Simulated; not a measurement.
# Be2Na2Sb2, PBE: a self-consistent calculation at fixed positions

Program: an electronic-structure code (development build), plane waves with its own PAW datasets. The cell is a known structure type with other elements put in, then strained and with its atoms displaced. It was generated, and needn't be a real material.

## Input

Lengths are in Å, energies in eV and positions fractional. Keys for the starting density, mixing and convergence are left out.

```yaml
crystal:
  lattice:
    - [4.528182, 0.002964, 0.003838]
    - [-2.261524, 3.908233, -0.009041]
    - [0.006226, -0.013342, 7.340671]
  atoms:
    - { symbol: Be, position: [0.32787, 0.699277, 0.973569] }
    - { symbol: Be, position: [0.707413, 0.421776, 0.509134] }
    - { symbol: Na, position: [0.008474, 0.011167, 0.190576] }
    - { symbol: Na, position: [0.917109, 0.932812, 0.633034] }
    - { symbol: Sb, position: [0.334098, 0.701276, 0.372139] }
    - { symbol: Sb, position: [0.699989, 0.331259, 0.912192] }
kpoints:
  mp_grid: { grid: [5, 5, 3], shift: [0.0, 0.0, 0.5] }
magnetization:
  spin_polarized: false
scf:
  occupations: { method: fermi_dirac, width: 0.1385 }
  lower_state_search: "off"
hamiltonian:
  pseudopotentials: { kind: paw }
  xc: pbe
basis:
  ecutwfc: 420
```

## Result

- Free energy: -16126.5763 eV per cell, -2687.7627 eV per atom (its zero depends on the PAW datasets)
- Energy extrapolated to zero smearing: -16126.5693 eV per cell
- Valence electrons: 52
- k-points at the start of the run: 38
- Spin: not polarised

Electrons near each atom are the smooth valence density's integral over a sphere (radii in Å: Be 1.31, Na 1.40, Sb 1.40). The spheres may overlap, only waves up to 11 Å⁻¹ are summed, and the values aren't ionic charges.

| Atom | Electrons |
|---|---|
| Be 1 | 1.51 |
| Be 2 | 1.46 |
| Na 3 | 8.38 |
| Na 4 | 8.42 |
| Sb 5 | 13.17 |
| Sb 6 | 13.16 |

Long-wave Fourier components of the smooth valence density, as the integral over the cell of the density times exp(-iG·r), in electrons:

| h k l | d, Å | Re | Im |
|---|---|---|---|
| 0 0 1 | 7.341 | -0.47 | -3.88 |
| 1 0 0 | 3.921 | 4.14 | 4.28 |
| 1 -1 0 | 3.916 | -0.85 | 0.69 |
| 0 1 0 | 3.910 | 4.28 | 3.79 |
| 0 0 2 | 3.670 | -0.11 | 7.73 |
| 1 -1 1 | 3.460 | 5.15 | -10.7 |
| 1 0 -1 | 3.459 | 13.2 | 10.3 |
| 1 0 1 | 3.458 | -14.8 | 10.1 |
| 0 1 -1 | 3.456 | -12.1 | -12.8 |
| 1 -1 -1 | 3.451 | -12.2 | -10.3 |
| 0 1 1 | 3.446 | 5.29 | -17.3 |
| 1 -1 2 | 2.683 | -7.89 | -24.0 |
| 0 1 -2 | 2.681 | -8.02 | 12.7 |
| 1 0 -2 | 2.680 | -9.47 | 19.7 |

This state isn't known to be the ground state.
